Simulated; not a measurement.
# CdSnNa2S4, PBE: a self-consistent calculation at fixed positions

Program: an electronic-structure code (development build), plane waves with its own PAW datasets. The cell is strained, with displaced atoms. It was generated, and needn't be a real material.

## Input

Lengths are in Å, energies in eV and positions fractional. Keys for the starting density, mixing and convergence are left out.

```yaml
crystal:
  lattice:
    - [4.722744, 4.70281, 0.018429]
    - [4.794145, -4.773157, 0.037297]
    - [4.737652, -0.025863, -4.694597]
  atoms:
    - { symbol: Cd, position: [0.049458, 0.995745, 0.474223] }
    - { symbol: Sn, position: [0.214278, 0.738123, 0.004649] }
    - { symbol: Na, position: [0.77319, 0.205885, 0.013335] }
    - { symbol: Na, position: [0.523816, 0.435004, 0.497385] }
    - { symbol: S, position: [0.588643, 0.793673, 0.014455] }
    - { symbol: S, position: [0.163701, 0.371244, 0.02292] }
    - { symbol: S, position: [0.32767, 0.048447, 0.565252] }
    - { symbol: S, position: [0.927221, 0.659167, 0.433924] }
kpoints:
  mp_grid: { grid: [4, 3, 4], shift: [0.5, 0.0, 0.5] }
magnetization:
  spin_polarized: false
scf:
  occupations: { method: methfessel_paxton, width: 0.1662 }
  lower_state_search: "off"
hamiltonian:
  pseudopotentials: { kind: paw }
  xc: pbe
basis:
  ecutwfc: 420
```

## Result

- Free energy: -20865.1567 eV per cell, -2608.1446 eV per atom (its zero depends on the PAW datasets)
- Energy extrapolated to zero smearing: -20865.1567 eV per cell
- Valence electrons: 76
- k-points at the start of the run: 24
- Spin: not polarised

Electrons near each atom are the smooth valence density's integral over a sphere (radii in Å: Cd 1.40, Sn 1.40, Na 1.40, S 1.32). The spheres may overlap, only waves up to 11 Å⁻¹ are summed, and the values aren't ionic charges.

| Atom | Electrons |
|---|---|
| Cd 1 | 18.81 |
| Sn 2 | 12.47 |
| Na 3 | 8.16 |
| Na 4 | 8.30 |
| S 5 | 5.23 |
| S 6 | 5.35 |
| S 7 | 5.53 |
| S 8 | 5.40 |

Long-wave Fourier components of the smooth valence density, as the integral over the cell of the density times exp(-iG·r), in electrons:

| h k l | d, Å | Re | Im |
|---|---|---|---|
| 0 1 0 | 5.526 | 11.4 | 4.95 |
| 0 1 1 | 5.474 | -10.5 | 5.66 |
| 1 0 0 | 5.457 | 12.8 | -11.1 |
| 1 0 1 | 5.434 | -6.67 | -4.12 |
| 1 1 1 | 4.758 | -5.18 | 3.06 |
| 1 -1 0 | 4.738 | 5.75 | -8.08 |
| 0 0 1 | 4.722 | -5.09 | -4.84 |
| 0 2 1 | 3.382 | -37.6 | -1.35 |
| 1 1 0 | 3.369 | 25.4 | -0.83 |
| 1 -1 1 | 3.351 | -31.6 | 19.9 |
| 1 -1 -1 | 3.338 | -31.7 | 23.4 |
| 1 1 2 | 3.335 | 24.7 | 3.46 |
| 2 0 1 | 3.332 | -34.7 | -4.38 |
| 1 2 1 | 2.887 | -3.95 | 7.83 |

This state isn't known to be the ground state.
